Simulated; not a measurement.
# N12Be12Ca6, a composed functional: a self-consistent calculation at fixed positions

Program: an electronic-structure code (development build), plane waves with its own PAW datasets. The cell is a slab in vacuum. It was generated, and needn't be a real material.

## Input

Lengths are in Å, energies in eV and positions fractional. Keys for the starting density, mixing and convergence are left out.

```yaml
crystal:
  lattice:
    - [5.28589, 0.0, 0.0]
    - [-1.958512, 4.727192, 0.0]
    - [0.0, 0.0, 21.424865]
  atoms:
    - { symbol: "N", position: [0.701149, 0.969011, 0.063805] }
    - { symbol: "N", position: [0.306218, 0.336825, 0.285341] }
    - { symbol: "N", position: [0.888019, 0.782494, 0.487661] }
    - { symbol: "N", position: [0.348204, 0.016549, 0.171483] }
    - { symbol: "N", position: [0.937556, 0.464597, 0.384445] }
    - { symbol: "N", position: [0.547621, 0.794991, 0.589497] }
    - { symbol: "N", position: [0.881355, 0.419133, 0.135529] }
    - { symbol: "N", position: [0.504463, 0.874798, 0.346043] }
    - { symbol: "N", position: [0.144359, 0.265195, 0.560896] }
    - { symbol: "N", position: [0.251654, 0.402481, 0.038438] }
    - { symbol: "N", position: [0.862481, 0.789713, 0.244379] }
    - { symbol: "N", position: [0.497341, 0.215836, 0.455619] }
    - { symbol: Be, position: [0.03889, 0.730997, 0.184742] }
    - { symbol: Be, position: [0.640036, 0.183095, 0.395711] }
    - { symbol: Be, position: [0.207397, 0.562233, 0.604421] }
    - { symbol: Be, position: [0.988291, 0.288651, 0.088336] }
    - { symbol: Be, position: [0.608323, 0.688747, 0.288715] }
    - { symbol: Be, position: [0.189927, 0.089394, 0.503312] }
    - { symbol: Be, position: [0.563901, 0.670605, 0.03146] }
    - { symbol: Be, position: [0.200087, 0.113589, 0.230077] }
    - { symbol: Be, position: [0.755583, 0.458555, 0.438669] }
    - { symbol: Be, position: [0.6584, 0.141478, 0.129414] }
    - { symbol: Be, position: [0.225346, 0.544498, 0.336675] }
    - { symbol: Be, position: [0.873217, 0.945802, 0.548999] }
    - { symbol: Ca, position: [0.139707, 0.869973, 0.049318] }
    - { symbol: Ca, position: [0.781428, 0.265086, 0.266632] }
    - { symbol: Ca, position: [0.383493, 0.66825, 0.474087] }
    - { symbol: Ca, position: [0.45615, 0.540229, 0.162923] }
    - { symbol: Ca, position: [0.10728, 0.966357, 0.365547] }
    - { symbol: Ca, position: [0.684907, 0.397079, 0.576118] }
kpoints:
  mp_grid: { grid: [4, 4, 1], shift: [0.0, 0.0, 0.0] }
magnetization:
  spin_polarized: false
scf:
  occupations: { method: gaussian, width: 0.0617 }
  lower_state_search: "off"
hamiltonian:
  pseudopotentials: { kind: paw }
  xc: { exchange: { pbe: 0.31, b88: 0.69 }, correlation: lyp }
basis:
  ecutwfc: 420
```

## Result

- Free energy: -16687.5433 eV per cell, -556.2514 eV per atom (its zero depends on the PAW datasets)
- Energy extrapolated to zero smearing: -16687.5416 eV per cell
- Valence electrons: 144
- k-points at the start of the run: 10
- Spin: not polarised

Electrons near each atom are the smooth valence density's integral over a sphere (radii in Å: N 1.02, Be 1.31, Ca 1.40). The spheres may overlap, only waves up to 11 Å⁻¹ are summed, and the values aren't ionic charges.

| Atom | Electrons |
|---|---|
| N 1 | 4.95 |
| N 2 | 5.02 |
| N 3 | 4.97 |
| N 4 | 4.98 |
| N 5 | 5.09 |
| N 6 | 4.73 |
| N 7 | 5.20 |
| N 8 | 4.94 |
| N 9 | 4.99 |
| N 10 | 4.81 |
| N 11 | 5.02 |
| N 12 | 5.15 |
| Be 13 | 3.06 |
| Be 14 | 3.88 |
| Be 15 | 2.34 |
| Be 16 | 4.09 |
| Be 17 | 3.26 |
| Be 18 | 3.27 |
| Be 19 | 2.87 |
| Be 20 | 3.42 |
| Be 21 | 4.51 |
| Be 22 | 3.98 |
| Be 23 | 3.12 |
| Be 24 | 3.49 |
| Ca 25 | 8.44 |
| Ca 26 | 8.55 |
| Ca 27 | 8.52 |
| Ca 28 | 8.55 |
| Ca 29 | 8.62 |
| Ca 30 | 8.50 |

Long-wave Fourier components of the smooth valence density, as its integral over the cell times exp(-iG·r), in electrons:

| h k l | d, Å | Re | Im |
|---|---|---|---|
| 0 0 1 | 21.425 | -26.7 | -61.6 |
| 0 0 2 | 10.712 | 18.5 | -18.5 |
| 0 0 3 | 7.142 | -6.83 | -2.30 |
| 0 0 4 | 5.356 | 0.04 | -21.6 |
| 1 0 0 | 4.883 | -5.14 | -2.08 |
| 1 0 1 | 4.761 | 3.76 | -7.75 |
| 1 0 -1 | 4.761 | 7.70 | -4.15 |
| 0 1 0 | 4.727 | -3.99 | 1.08 |
| 0 1 1 | 4.616 | 2.82 | -1.77 |
| 0 1 -1 | 4.616 | 6.20 | 2.48 |
| 1 0 2 | 4.443 | 2.34 | -0.30 |
| 1 0 -2 | 4.443 | -5.11 | -14.1 |
| 0 1 2 | 4.325 | -1.60 | 16.7 |
| 0 1 -2 | 4.325 | 1.10 | -0.03 |

This state isn't known to be the ground state.
